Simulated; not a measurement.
# CmO2, LDA +U with spin-orbit coupling: a self-consistent calculation at fixed positions

Program: an electronic-structure code (development build), plane waves with its own PAW datasets. The cell is a known structure type with other elements put in, at an estimated volume, with no exact symmetry. It was generated, and needn't be a real material.

## Input

Lengths are in Å, energies in eV and positions fractional. Keys for the starting density, mixing and convergence are left out.

```yaml
crystal:
  lattice:
    - [0.0, 2.65726629, 2.65726629]
    - [2.65726629, 0.0, 2.65726629]
    - [2.65726629, 2.65726629, 0.0]
  atoms:
    - { symbol: Cm, position: [0.002556212, 0.000402434, 0.002136965] }
    - { symbol: O, position: [0.25925646, 0.248415575, 0.250669824] }
    - { symbol: O, position: [0.763521328, 0.761905596, 0.737761509] }
kpoints:
  mp_grid: { grid: [6, 6, 6], shift: [0.0, 0.0, 0.0] }
magnetization:
  noncollinear: true
  spin_orbit: true
scf:
  occupations: { method: fermi_dirac }
hamiltonian:
  pseudopotentials: { kind: paw_fr }
  xc: lda
  hubbard:
    projectors: all-electron-ortho-atomic
    sites: [{ species: Cm, l: f, u_eff: 3.05 }]
basis:
  ecutwfc: 420
```

## Result

- Free energy: -17001.0245 eV per cell, -5667.0082 eV per atom (its zero depends on the PAW datasets)
- Energy extrapolated to zero smearing: -17001.0245 eV per cell
- Valence electrons: 30
- k-points at the start of the run: 112
- Spin: spinor wavefunctions, with every site's spin moment under 0.01 μB

Electrons near each atom are the smooth valence density's integral over a sphere (radii in Å: Cm 1.40, O 0.95). The spheres may overlap, only waves up to 11 Å⁻¹ are summed, and the values aren't ionic charges.

| Atom | Electrons |
|---|---|
| Cm 1 | 15.47 |
| O 2 | 5.71 |
| O 3 | 5.71 |

Eigenvalues of the Hubbard occupation matrices (spin and orbital together):

- Cm 1 5f: 0.06 0.06 0.07 0.07 0.08 0.08 0.18 0.18 1.00 1.00 1.00 1.00 1.00 1.00

Long-wave Fourier components of the smooth valence density, as the integral over the cell of the density times exp(-iG·r), in electrons:

| h k l | d, Å | Re | Im |
|---|---|---|---|
| 0 0 1 | 3.068 | 9.32 | -0.14 |
| 0 1 0 | 3.068 | 10.1 | -0.04 |
| 1 0 0 | 3.068 | 9.82 | -0.17 |
| 1 1 1 | 3.068 | 9.55 | -0.30 |
| 0 1 1 | 2.657 | -0.04 | -0.17 |
| 1 0 1 | 2.657 | -0.04 | 0.05 |
| 1 1 0 | 2.657 | 0.02 | 0.71 |
| 1 2 1 | 1.879 | 10.2 | -0.71 |
| 2 1 1 | 1.879 | 10.2 | -0.99 |
| 0 1 -1 | 1.879 | 10.2 | -0.33 |
| 1 0 -1 | 1.879 | 10.2 | -0.61 |
| 1 1 2 | 1.879 | 10.2 | -0.39 |
| 1 -1 0 | 1.879 | 10.2 | -0.28 |
| 1 1 -1 | 1.602 | 3.61 | -0.08 |

A later search on this cell and these settings reached a lower state, so the state above isn't the ground state. An open f shell has many self-consistent states, and a run often ends in a higher one.
